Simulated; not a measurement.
# Na2Mn2Cl6, a composed functional: a self-consistent calculation at fixed positions

Program: an electronic-structure code (development build), plane waves with its own PAW datasets. The cell is strained, with displaced atoms. It was generated, and needn't be a real material.

## Input

Lengths are in Å, energies in eV and positions fractional. Keys for the starting density, mixing and convergence are left out.

```yaml
crystal:
  lattice:
    - [6.712326, -0.027203, 0.101377]
    - [-3.379722, 5.772885, -0.161083]
    - [-3.268514, 1.813278, 6.127889]
  atoms:
    - { symbol: Na, position: [0.146632, 0.849546, 0.415755] }
    - { symbol: Na, position: [0.854976, 0.145797, 0.557808] }
    - { symbol: Mn, position: [0.346038, 0.662796, 0.022929] }
    - { symbol: Mn, position: [0.662947, 0.31949, 0.983061] }
    - { symbol: Cl, position: [0.433616, 0.916746, 0.23484] }
    - { symbol: Cl, position: [0.054658, 0.269013, 0.229714] }
    - { symbol: Cl, position: [0.708587, 0.562116, 0.225378] }
    - { symbol: Cl, position: [0.546718, 0.072415, 0.74771] }
    - { symbol: Cl, position: [0.925395, 0.733989, 0.768274] }
    - { symbol: Cl, position: [0.285884, 0.41542, 0.76746] }
kpoints:
  mp_grid: { grid: [2, 2, 2], shift: [0, 0, 0] }
magnetization:
  spin_polarized: false
scf:
  occupations: { method: fermi_dirac }
hamiltonian:
  pseudopotentials: { kind: paw }
  xc: { preset: r2scan0, exx: 0.157 }
basis:
  ecutwfc: 500
```

## Result

The hybrid ran on the mesh above. Its free energy and density were then corrected to a 3×3×3 mesh, by adding the change that an r2SCAN run showed between the two meshes.

- Free energy: -17291.9775 eV per cell, -1729.1978 eV per atom (its zero depends on the PAW datasets)
- Valence electrons: 90
- k-points at the start of the run: 8
- Spin: not polarised

Electrons near each atom are the smooth valence density's integral over a sphere (radii in Å: Na 1.40, Mn 1.40, Cl 1.28). The spheres may overlap, only waves up to 11 Å⁻¹ are summed, and the values aren't ionic charges.

| Atom | Electrons |
|---|---|
| Na 1 | 8.26 |
| Na 2 | 8.26 |
| Mn 3 | 13.82 |
| Mn 4 | 13.84 |
| Cl 5 | 6.25 |
| Cl 6 | 6.22 |
| Cl 7 | 6.23 |
| Cl 8 | 6.23 |
| Cl 9 | 6.21 |
| Cl 10 | 6.22 |

Long-wave Fourier components of the smooth valence density, as its integral over the cell times exp(-iG·r), in electrons:

| h k l | d, Å | Re | Im |
|---|---|---|---|
| 0 0 1 | 6.210 | 15.6 | -1.57 |
| 0 1 0 | 5.560 | -4.30 | -0.90 |
| 1 0 0 | 5.530 | -7.53 | 0.31 |
| 1 -1 -1 | 5.481 | -7.75 | -1.49 |
| 1 -1 0 | 5.037 | -16.9 | 0.67 |
| 1 0 -1 | 4.896 | -16.1 | 0.74 |
| 0 1 1 | 4.815 | -13.8 | 0.22 |
| 0 1 -1 | 3.690 | -25.9 | -0.40 |
| 1 0 1 | 3.638 | -24.8 | -0.55 |
| 1 -1 -2 | 3.557 | -27.7 | 2.52 |
| 2 -1 -1 | 3.355 | 22.6 | -3.96 |
| 1 -2 -1 | 3.341 | 23.7 | -3.49 |
| 1 1 0 | 3.321 | 24.5 | -0.16 |
| 1 -1 1 | 3.204 | -7.06 | 1.54 |

This state isn't known to be the ground state.
